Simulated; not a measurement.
# In2Pd2Na2H6, PBEsol: a self-consistent calculation at fixed positions

Program: an electronic-structure code (development build), plane waves with its own PAW datasets. The cell is a known structure type with other elements put in, then strained and with its atoms displaced. It was generated, and needn't be a real material.

## Input

Lengths are in Å, energies in eV and positions fractional. Keys for the starting density, mixing and convergence are left out.

```yaml
crystal:
  lattice:
    - [2.828878, 4.968014, 0.006448]
    - [-2.826436, 4.966604, 0.017723]
    - [-0.011299, 0.013985, 5.695064]
  atoms:
    - { symbol: In, position: [0.664345, 0.676983, 0.258062] }
    - { symbol: In, position: [0.34723, 0.315992, 0.748506] }
    - { symbol: Pd, position: [0.3299, 0.332719, 0.254262], spin: 1.0 }
    - { symbol: Pd, position: [0.662401, 0.666324, 0.758696], spin: 1.0 }
    - { symbol: Na, position: [0.995085, 0.007718, 0.011925] }
    - { symbol: Na, position: [0.994891, 0.000964, 0.505936] }
    - { symbol: H, position: [0.156197, 0.154525, 0.247994] }
    - { symbol: H, position: [0.849755, 0.306761, 0.735614] }
    - { symbol: H, position: [0.699755, 0.162888, 0.251541] }
    - { symbol: H, position: [0.848295, 0.848746, 0.751824] }
    - { symbol: H, position: [0.149381, 0.691489, 0.249532] }
    - { symbol: H, position: [0.318764, 0.845544, 0.752574] }
kpoints:
  mp_grid: { grid: [4, 4, 3], shift: [0.0, 0.0, 0.5] }
magnetization:
  spin_polarized: true
scf:
  occupations: { method: fermi_dirac }
hamiltonian:
  pseudopotentials: { kind: paw }
  xc: pbesol
basis:
  ecutwfc: 420
```

## Result

- Free energy: -27909.1321 eV per cell, -2325.7610 eV per atom (its zero depends on the PAW datasets)
- Energy extrapolated to zero smearing: -27909.0896 eV per cell
- Valence electrons: 86
- k-points at the start of the run: 26
- Spin: collinear, with every site's spin moment under 0.01 μB

Electrons near each atom are the smooth valence density's integral over a sphere (radii in Å: In 1.40, Pd 1.40, Na 1.40, H 0.66). The spheres may overlap, only waves up to 11 Å⁻¹ are summed, and the values aren't ionic charges.

| Atom | Electrons |
|---|---|
| In 1 | 11.26 |
| In 2 | 11.26 |
| Pd 3 | 17.31 |
| Pd 4 | 17.33 |
| Na 5 | 8.50 |
| Na 6 | 8.51 |
| H 7 | 0.63 |
| H 8 | 0.63 |
| H 9 | 0.62 |
| H 10 | 0.62 |
| H 11 | 0.63 |
| H 12 | 0.65 |

Long-wave Fourier components of the smooth valence density, as its integral over the cell times exp(-iG·r), in electrons:

| h k l | d, Å | Re | Im |
|---|---|---|---|
| 0 0 1 | 5.695 | -0.28 | -0.31 |
| 1 1 0 | 4.967 | -9.11 | -0.24 |
| 1 0 0 | 4.916 | -9.41 | 0.56 |
| 0 1 0 | 4.914 | -6.92 | -0.70 |
| 1 1 1 | 3.752 | 9.47 | -0.40 |
| 1 1 -1 | 3.734 | -9.30 | -1.44 |
| 0 1 1 | 3.731 | -8.34 | 0.47 |
| 1 0 -1 | 3.723 | 9.47 | 1.98 |
| 1 0 1 | 3.719 | -9.43 | -0.91 |
| 0 1 -1 | 3.709 | 8.44 | 0.34 |
| 2 1 0 | 2.858 | 48.3 | 1.17 |
| 1 2 0 | 2.857 | 48.2 | 0.37 |
| 0 0 2 | 2.848 | -27.3 | 0.84 |
| 1 -1 0 | 2.828 | 47.7 | 0.48 |

This state isn't known to be the ground state.
